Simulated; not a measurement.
# Fe5Y, r2SCAN +U: a self-consistent calculation at fixed positions

Program: an electronic-structure code (development build), plane waves with its own PAW datasets. The cell is a slab in vacuum. It was generated, and needn't be a real material.

## Input

Lengths are in Å, energies in eV and positions fractional. Keys for the starting density, mixing and convergence are left out.

```yaml
crystal:
  lattice:
    - [4.881826, 0.0, 0.0]
    - [2.411936, 4.193913, 0.0]
    - [0.0, 0.0, 19.11040369]
  atoms:
    - { symbol: Fe, position: [0.476476, 0.463321, 0.45211593], spin: 4.0 }
    - { symbol: Fe, position: [0.458087, 0.020999, 0.44938539], spin: 4.0 }
    - { symbol: Fe, position: [0.957201, 0.541443, 0.44478391], spin: 4.0 }
    - { symbol: "Y", position: [0.983791, 0.042364, 0.55514195] }
    - { symbol: Fe, position: [0.291432, 0.394266, 0.5526942], spin: 4.0 }
    - { symbol: Fe, position: [0.678508, 0.633261, 0.55521609], spin: 4.0 }
kpoints:
  mp_grid: { grid: [4, 4, 1], shift: [0.0, 0.0, 0.0] }
magnetization:
  spin_polarized: true
scf:
  occupations: { method: fermi_dirac, width: 0.0679 }
hamiltonian:
  pseudopotentials: { kind: paw }
  xc: r2scan
  hubbard:
    projectors: all-electron-ortho-atomic
    sites: [{ species: Fe, l: d, u_eff: 2.66 }]
efield:
  axis: 3
  dipole_correction: true
basis:
  ecutwfc: 500
```

## Result

- Free energy: -26275.5768 eV per cell, -4379.2628 eV per atom (its zero depends on the PAW datasets)
- Energy extrapolated to zero smearing: -26275.5556 eV per cell
- Valence electrons: 91
- k-points at the start of the run: 10
- Spin: collinear
- Total spin moment of the cell: about 14.3 μB

Electrons near each atom are the smooth valence density's integral over a sphere (radii in Å: Fe 1.40, Y 1.40). The spheres may overlap, only waves up to 11 Å⁻¹ are summed, and the values aren't ionic charges. The spin moments are the program's own, from other spheres that don't overlap.

| Atom | Electrons | Spin moment, μB |
|---|---|---|
| Fe 1 | 15.89 | 2.75 |
| Fe 2 | 15.71 | 2.86 |
| Fe 3 | 15.63 | 2.90 |
| Y 4 | 9.05 | -0.21 |
| Fe 5 | 15.77 | 2.76 |
| Fe 6 | 15.66 | 2.83 |

Long-wave Fourier components of the smooth valence density, as its integral over the cell times exp(-iG·r), in electrons:

| h k l | d, Å | Re | Im |
|---|---|---|---|
| 0 0 1 | 19.110 | -85.0 | -0.85 |
| 0 0 2 | 9.555 | 68.6 | 1.98 |
| 0 0 3 | 6.370 | -45.2 | -3.42 |
| 0 0 4 | 4.778 | 19.3 | 4.92 |
| 1 0 0 | 4.232 | -15.3 | -2.01 |
| 1 1 0 | 4.207 | -17.3 | 1.87 |
| 0 1 0 | 4.194 | -25.2 | -1.65 |
| 1 0 1 | 4.132 | 14.0 | 4.77 |
| 1 0 -1 | 4.132 | 15.2 | -0.74 |
| 1 1 1 | 4.108 | 17.6 | 1.90 |
| 1 1 -1 | 4.108 | 14.7 | -5.65 |
| 0 1 1 | 4.096 | 23.3 | 1.44 |
| 0 1 -1 | 4.096 | 24.0 | 1.81 |
| 1 0 2 | 3.869 | -11.6 | -7.19 |

This state isn't known to be the ground state.
